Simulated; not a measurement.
# OsTl, PBE: a self-consistent calculation at fixed positions

Program: an electronic-structure code (development build), plane waves with its own PAW datasets. The cell is a known structure type with other elements put in, at an estimated volume. It was generated, and needn't be a real material.

## Input

Lengths are in Å, energies in eV and positions fractional. Keys for the starting density, mixing and convergence are left out.

```yaml
crystal:
  lattice:
    - [3.664728, 0.0, 0.0]
    - [0.0, 3.664728, 0.0]
    - [0.0, 0.0, 3.664728]
  atoms:
    - { symbol: Os, position: [0.0, 0.0, 0.0] }
    - { symbol: Tl, position: [0.5, 0.5, 0.5] }
kpoints:
  mp_grid: { grid: [5, 5, 5], shift: [0.5, 0.5, 0.5] }
magnetization:
  spin_polarized: false
scf:
  occupations: { method: fermi_dirac }
  lower_state_search: "off"
hamiltonian:
  pseudopotentials: { kind: paw }
  xc: pbe
basis:
  ecutwfc: 420
```

## Result

- Free energy: -22825.0028 eV per cell, -11412.5014 eV per atom (its zero depends on the PAW datasets)
- Energy extrapolated to zero smearing: -22824.9421 eV per cell
- Valence electrons: 29
- k-points at the start of the run: 10
- Spin: not polarised

Electrons near each atom are the smooth valence density's integral over a sphere (radii in Å: Os 1.40, Tl 1.40). The spheres may overlap, only waves up to 11 Å⁻¹ are summed, and the values aren't ionic charges.

| Atom | Electrons |
|---|---|
| Os 1 | 14.25 |
| Tl 2 | 11.19 |

Long-wave Fourier components of the smooth valence density, as its integral over the cell times exp(-iG·r), in electrons:

| h k l | d, Å | Re | Im |
|---|---|---|---|
| 0 0 1 | 3.665 | 2.47 | 0.00 |
| 0 1 0 | 3.665 | 2.47 | 0.00 |
| 1 0 0 | 3.665 | 2.47 | 0.00 |
| 0 1 1 | 2.591 | 13.4 | 0.00 |
| 0 1 -1 | 2.591 | 13.4 | 0.00 |
| 1 0 1 | 2.591 | 13.4 | 0.00 |
| 1 0 -1 | 2.591 | 13.4 | 0.00 |
| 1 1 0 | 2.591 | 13.4 | 0.00 |
| 1 -1 0 | 2.591 | 13.4 | 0.00 |
| 1 1 1 | 2.116 | 1.43 | 0.00 |
| 1 1 -1 | 2.116 | 1.43 | 0.00 |
| 1 -1 1 | 2.116 | 1.43 | 0.00 |
| 1 -1 -1 | 2.116 | 1.43 | 0.00 |
| 0 0 2 | 1.832 | 7.54 | 0.00 |

This state isn't known to be the ground state.
